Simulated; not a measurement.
# Ni2Cl4, r2SCAN: a self-consistent calculation at fixed positions

Program: an electronic-structure code (development build), plane waves with its own PAW datasets. The cell is a known structure type with other elements put in, at an estimated volume. It was generated, and needn't be a real material.

## Input

Lengths are in Å, energies in eV and positions fractional. Keys for the starting density, mixing and convergence are left out.

```yaml
crystal:
  lattice:
    - [5.5534221, 0.0, 0.0]
    - [0.0, 5.5534221, 0.0]
    - [0.0, 0.0, 3.65055133]
  atoms:
    - { symbol: Ni, position: [0.0, 0.0, 0.0], spin: 2.0 }
    - { symbol: Ni, position: [0.5, 0.5, 0.5], spin: -2.0 }
    - { symbol: Cl, position: [0.304, 0.304, 0.0] }
    - { symbol: Cl, position: [0.696, 0.696, 0.0] }
    - { symbol: Cl, position: [0.804, 0.196, 0.5] }
    - { symbol: Cl, position: [0.196, 0.804, 0.5] }
kpoints:
  mp_grid: { grid: [3, 3, 5], shift: [0.0, 0.0, 0.5] }
magnetization:
  spin_polarized: true
scf:
  occupations: { method: gaussian, width: 0.0445 }
hamiltonian:
  pseudopotentials: { kind: paw }
  xc: r2scan
basis:
  ecutwfc: 500
```

## Result

- Free energy: -16030.6308 eV per cell, -2671.7718 eV per atom (its zero depends on the PAW datasets)
- Energy extrapolated to zero smearing: -16030.6308 eV per cell
- Valence electrons: 64
- k-points at the start of the run: 12
- Spin: collinear
- Total spin moment of the cell: about 0.0 μB

Electrons near each atom are the smooth valence density's integral over a sphere (radii in Å: Ni 1.38, Cl 1.28). The spheres may overlap, only waves up to 11 Å⁻¹ are summed, and the values aren't ionic charges. The spin moments are the program's own, from other spheres that don't overlap.

| Atom | Electrons | Spin moment, μB |
|---|---|---|
| Ni 1 | 17.31 | 1.56 |
| Ni 2 | 17.31 | -1.56 |
| Cl 3 | 6.30 | -0.05 |
| Cl 4 | 6.30 | -0.05 |
| Cl 5 | 6.30 | 0.05 |
| Cl 6 | 6.30 | 0.05 |

Long-wave Fourier components of the smooth valence density, as its integral over the cell times exp(-iG·r), in electrons:

| h k l | d, Å | Re | Im |
|---|---|---|---|
| 1 1 0 | 3.927 | 31.7 | 0.00 |
| 1 -1 0 | 3.927 | 31.7 | 0.00 |
| 0 1 1 | 3.050 | 22.3 | 0.00 |
| 0 1 -1 | 3.050 | 22.3 | 0.00 |
| 1 0 1 | 3.050 | 22.3 | 0.00 |
| 1 0 -1 | 3.050 | 22.3 | 0.00 |
| 0 2 0 | 2.777 | 16.3 | 0.00 |
| 2 0 0 | 2.777 | 16.3 | 0.00 |
| 1 1 1 | 2.674 | -10.4 | 0.00 |
| 1 1 -1 | 2.674 | -10.4 | 0.00 |
| 1 -1 1 | 2.674 | 10.4 | 0.00 |
| 1 -1 -1 | 2.674 | 10.4 | 0.00 |
| 1 2 0 | 2.484 | 6.02 | 0.00 |
| 1 -2 0 | 2.484 | -6.02 | 0.00 |

This state isn't known to be the ground state.
